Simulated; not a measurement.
# La3In, r2SCAN: a self-consistent calculation at fixed positions

Program: an electronic-structure code (development build), plane waves with its own PAW datasets. The cell is strained, with displaced atoms. It was generated, and needn't be a real material.

## Input

Lengths are in Å, energies in eV and positions fractional. Keys for the starting density, mixing and convergence are left out.

```yaml
crystal:
  lattice:
    - [5.130013, -0.009024, 0.013193]
    - [-0.009024, 5.122208, 0.002712]
    - [0.013193, 0.002712, 5.123779]
  atoms:
    - { symbol: La, position: [0.06481, 0.524469, 0.489659] }
    - { symbol: La, position: [0.614728, 0.066749, 0.466411] }
    - { symbol: La, position: [0.560444, 0.508982, 0.052654] }
    - { symbol: In, position: [0.998207, 0.934785, 0.904265] }
kpoints:
  mp_grid: { grid: [4, 4, 4], shift: [0.5, 0.5, 0.0] }
magnetization:
  spin_polarized: false
scf:
  occupations: { method: fermi_dirac }
  lower_state_search: "off"
hamiltonian:
  pseudopotentials: { kind: paw }
  xc: r2scan
basis:
  ecutwfc: 500
```

## Result

- Free energy: -24406.3541 eV per cell, -6101.5885 eV per atom (its zero depends on the PAW datasets)
- Energy extrapolated to zero smearing: -24406.2778 eV per cell
- Valence electrons: 46
- k-points at the start of the run: 32
- Spin: not polarised

Electrons near each atom are the smooth valence density's integral over a sphere (radii in Å: La 1.40, In 1.40). The spheres may overlap, only waves up to 11 Å⁻¹ are summed, and the values aren't ionic charges.

| Atom | Electrons |
|---|---|
| La 1 | 8.31 |
| La 2 | 8.33 |
| La 3 | 8.31 |
| In 4 | 11.56 |

Long-wave Fourier components of the smooth valence density, as its integral over the cell times exp(-iG·r), in electrons:

| h k l | d, Å | Re | Im |
|---|---|---|---|
| 1 0 0 | 5.130 | 4.99 | 4.92 |
| 0 0 1 | 5.124 | 1.05 | 1.55 |
| 0 1 0 | 5.122 | 1.74 | 2.78 |
| 1 0 1 | 3.635 | 2.95 | 7.72 |
| 1 -1 0 | 3.631 | 3.05 | -2.28 |
| 0 1 1 | 3.624 | -0.08 | 10.1 |
| 0 1 -1 | 3.620 | 4.59 | -1.18 |
| 1 1 0 | 3.618 | 6.24 | 8.88 |
| 1 0 -1 | 3.616 | 0.60 | -6.52 |
| 1 -1 1 | 2.967 | 17.9 | -1.87 |
| 1 1 1 | 2.962 | 12.3 | -1.24 |
| 1 -1 -1 | 2.958 | 14.8 | -9.28 |
| 1 1 -1 | 2.950 | 15.0 | -7.65 |
| 2 0 0 | 2.565 | 10.9 | -6.84 |

This state isn't known to be the ground state.
